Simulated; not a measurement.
# MnO6MoBa2, PBE with spin-orbit coupling: a self-consistent calculation at fixed positions

Program: an electronic-structure code (development build), plane waves with its own PAW datasets. The cell matches entry 1533568 of the Crystallography Open Database, at 1.033 times its volume per atom.

## Input

Lengths are in Å, energies in eV and positions fractional. Keys for the starting density, mixing and convergence are left out.

```yaml
crystal:
  lattice:
    - [0.0, 4.128803, 4.128803]
    - [4.128803, 0.0, 4.128803]
    - [4.128803, 4.128803, 0.0]
  atoms:
    - { symbol: Mn, position: [0.0, 0.0, 0.0] }
    - { symbol: O, position: [0.7357, 0.2643, 0.2643] }
    - { symbol: O, position: [0.2643, 0.7357, 0.2643] }
    - { symbol: O, position: [0.2643, 0.7357, 0.7357] }
    - { symbol: O, position: [0.7357, 0.2643, 0.7357] }
    - { symbol: O, position: [0.2643, 0.2643, 0.7357] }
    - { symbol: O, position: [0.7357, 0.7357, 0.2643] }
    - { symbol: Mo, position: [0.5, 0.5, 0.5] }
    - { symbol: Ba, position: [0.25, 0.25, 0.25] }
    - { symbol: Ba, position: [0.75, 0.75, 0.75] }
kpoints:
  mp_grid: { grid: [4, 4, 4], shift: [0.0, 0.0, 0.0] }
magnetization:
  noncollinear: true
  spin_orbit: true
scf:
  occupations: { method: methfessel_paxton, width: 0.1315 }
hamiltonian:
  pseudopotentials: { kind: paw_fr }
  xc: pbe
basis:
  ecutwfc: 420
```

## Result

- Free energy: -24176.3490 eV per cell, -2417.6349 eV per atom (its zero depends on the PAW datasets)
- Energy extrapolated to zero smearing: -24176.3454 eV per cell
- Valence electrons: 85
- k-points at the start of the run: 8
- Spin: spinor wavefunctions, with every site's spin moment under 0.01 μB

Electrons near each atom are the smooth valence density's integral over a sphere (radii in Å: Mn 1.40, O 0.95, Mo 1.40, Ba 1.40). The spheres may overlap, only waves up to 11 Å⁻¹ are summed, and the values aren't ionic charges.

| Atom | Electrons |
|---|---|
| Mn 1 | 14.23 |
| O 2 | 5.67 |
| O 3 | 5.67 |
| O 4 | 5.67 |
| O 5 | 5.67 |
| O 6 | 5.67 |
| O 7 | 5.67 |
| Mo 8 | 13.55 |
| Ba 9 | 7.37 |
| Ba 10 | 7.37 |

Long-wave Fourier components of the smooth valence density, as its integral over the cell times exp(-iG·r), in electrons:

| h k l | d, Å | Re | Im |
|---|---|---|---|
| 0 0 1 | 4.768 | -0.82 | 0.00 |
| 0 1 0 | 4.768 | -0.82 | 0.00 |
| 1 0 0 | 4.768 | -0.82 | 0.00 |
| 1 1 1 | 4.768 | -0.82 | 0.00 |
| 0 1 1 | 4.129 | 21.5 | 0.00 |
| 1 0 1 | 4.129 | 21.5 | 0.00 |
| 1 1 0 | 4.129 | 21.5 | 0.00 |
| 0 1 -1 | 2.920 | 15.4 | 0.00 |
| 1 0 -1 | 2.920 | 15.4 | 0.00 |
| 1 1 2 | 2.920 | 15.4 | 0.00 |
| 1 2 1 | 2.920 | 15.4 | 0.00 |
| 1 -1 0 | 2.920 | 15.4 | 0.00 |
| 2 1 1 | 2.920 | 15.4 | 0.00 |
| 1 1 -1 | 2.490 | 3.75 | 0.00 |

A later search on this cell and these settings reached a state 177 meV per atom lower, so the state above isn't the ground state.
